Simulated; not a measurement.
# Ni2F4, PBE: a self-consistent calculation at fixed positions

Program: an electronic-structure code (development build), plane waves with its own PAW datasets. The cell is a known structure type with other elements put in, at an estimated volume. It was generated, and needn't be a real material.

## Input

Lengths are in Å, energies in eV and positions fractional. Keys for the starting density, mixing and convergence are left out.

```yaml
crystal:
  lattice:
    - [4.65829345, 0.0, 0.0]
    - [0.0, 4.65829345, 0.0]
    - [0.0, 0.0, 3.06213701]
  atoms:
    - { symbol: Ni, position: [0.0, 0.0, 0.0], spin: 2.0 }
    - { symbol: Ni, position: [0.5, 0.5, 0.5], spin: -2.0 }
    - { symbol: F, position: [0.304, 0.304, 0.0] }
    - { symbol: F, position: [0.696, 0.696, 0.0] }
    - { symbol: F, position: [0.804, 0.196, 0.5] }
    - { symbol: F, position: [0.196, 0.804, 0.5] }
kpoints:
  mp_grid: { grid: [4, 4, 6], shift: [0.5, 0.5, 0.0] }
magnetization:
  spin_polarized: true
scf:
  occupations: { method: fermi_dirac, width: 0.0969 }
hamiltonian:
  pseudopotentials: { kind: paw }
  xc: pbe
basis:
  ecutwfc: 420
```

## Result

- Free energy: -14912.0304 eV per cell, -2485.3384 eV per atom (its zero depends on the PAW datasets)
- Energy extrapolated to zero smearing: -14912.0301 eV per cell
- Valence electrons: 64
- k-points at the start of the run: 24
- Spin: collinear
- Total spin moment of the cell: about 0.0 μB

Electrons near each atom are the smooth valence density's integral over a sphere (radii in Å: Ni 1.38, F 0.96). The spheres may overlap, only waves up to 11 Å⁻¹ are summed, and the values aren't ionic charges. The spin moments are the program's own, from other spheres that don't overlap.

| Atom | Electrons | Spin moment, μB |
|---|---|---|
| Ni 1 | 17.65 | 1.60 |
| Ni 2 | 17.65 | -1.60 |
| F 3 | 6.72 | -0.04 |
| F 4 | 6.72 | -0.04 |
| F 5 | 6.72 | 0.04 |
| F 6 | 6.72 | 0.04 |

Long-wave Fourier components of the smooth valence density, as its integral over the cell times exp(-iG·r), in electrons:

| h k l | d, Å | Re | Im |
|---|---|---|---|
| 1 1 0 | 3.294 | 30.4 | 0.00 |
| 1 -1 0 | 3.294 | 30.4 | 0.00 |
| 0 1 1 | 2.559 | 18.2 | 0.00 |
| 0 1 -1 | 2.559 | 18.2 | 0.00 |
| 1 0 1 | 2.559 | 18.2 | 0.00 |
| 1 0 -1 | 2.559 | 18.2 | 0.00 |
| 0 2 0 | 2.329 | 9.17 | 0.00 |
| 2 0 0 | 2.329 | 9.17 | 0.00 |
| 1 1 1 | 2.243 | -15.8 | 0.00 |
| 1 1 -1 | 2.243 | -15.8 | 0.00 |
| 1 -1 1 | 2.243 | 15.8 | 0.00 |
| 1 -1 -1 | 2.243 | 15.8 | 0.00 |
| 1 2 0 | 2.083 | 9.85 | 0.00 |
| 1 -2 0 | 2.083 | -9.85 | 0.00 |

This state isn't known to be the ground state.
